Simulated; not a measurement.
# Br3NLi6, LDA with spin-orbit coupling: a self-consistent calculation at fixed positions

Program: an electronic-structure code (development build), plane waves with its own PAW datasets. The cell matches entry 4004099 of the Crystallography Open Database, at 1.044 times its volume per atom.

## Input

Lengths are in Å, energies in eV and positions fractional. Keys for the starting density, mixing and convergence are left out.

```yaml
crystal:
  lattice:
    - [0.0, 4.52752, 4.52752]
    - [4.52752, 0.0, 4.52752]
    - [4.52752, 4.52752, 0.0]
  atoms:
    - { symbol: Br, position: [0.0, 0.0, 0.0] }
    - { symbol: Br, position: [0.75, 0.75, 0.75] }
    - { symbol: Br, position: [0.25, 0.25, 0.25] }
    - { symbol: "N", position: [0.5, 0.5, 0.5] }
    - { symbol: Li, position: [0.3176, 0.6824, 0.3176] }
    - { symbol: Li, position: [0.3176, 0.6824, 0.6824] }
    - { symbol: Li, position: [0.6824, 0.3176, 0.6824] }
    - { symbol: Li, position: [0.6824, 0.3176, 0.3176] }
    - { symbol: Li, position: [0.3176, 0.3176, 0.6824] }
    - { symbol: Li, position: [0.6824, 0.6824, 0.3176] }
kpoints:
  mp_grid: { grid: [4, 4, 4], shift: [0.0, 0.0, 0.0] }
magnetization:
  noncollinear: true
  spin_orbit: true
scf:
  occupations: { method: fermi_dirac }
hamiltonian:
  pseudopotentials: { kind: paw_fr }
  xc: lda
basis:
  ecutwfc: 420
```

## Result

- Free energy: -9674.9823 eV per cell, -967.4982 eV per atom (its zero depends on the PAW datasets)
- Energy extrapolated to zero smearing: -9674.9823 eV per cell
- Valence electrons: 44
- k-points at the start of the run: 8
- Spin: spinor wavefunctions, with every site's spin moment under 0.01 μB

Electrons near each atom are the smooth valence density's integral over a sphere (radii in Å: Br 1.40, N 1.02, Li 1.40). The spheres may overlap, only waves up to 11 Å⁻¹ are summed, and the values aren't ionic charges.

| Atom | Electrons |
|---|---|
| Br 1 | 6.06 |
| Br 2 | 6.02 |
| Br 3 | 6.02 |
| N 4 | 5.22 |
| Li 5 | 3.65 |
| Li 6 | 3.65 |
| Li 7 | 3.65 |
| Li 8 | 3.65 |
| Li 9 | 3.65 |
| Li 10 | 3.65 |

Long-wave Fourier components of the smooth valence density, as its integral over the cell times exp(-iG·r), in electrons:

| h k l | d, Å | Re | Im |
|---|---|---|---|
| 0 0 1 | 5.228 | -5.42 | 0.00 |
| 0 1 0 | 5.228 | -5.42 | 0.00 |
| 1 0 0 | 5.228 | -5.42 | 0.00 |
| 1 1 1 | 5.228 | -5.42 | 0.00 |
| 0 1 1 | 4.527 | 5.90 | 0.00 |
| 1 0 1 | 4.527 | 5.90 | 0.00 |
| 1 1 0 | 4.527 | 5.90 | 0.00 |
| 0 1 -1 | 3.201 | 12.6 | 0.00 |
| 1 0 -1 | 3.201 | 12.6 | 0.00 |
| 1 1 2 | 3.201 | 12.6 | 0.00 |
| 1 2 1 | 3.201 | 12.6 | 0.00 |
| 1 -1 0 | 3.201 | 12.6 | 0.00 |
| 2 1 1 | 3.201 | 12.6 | 0.00 |
| 0 1 2 | 2.730 | -0.67 | 0.00 |

This state isn't known to be the ground state.
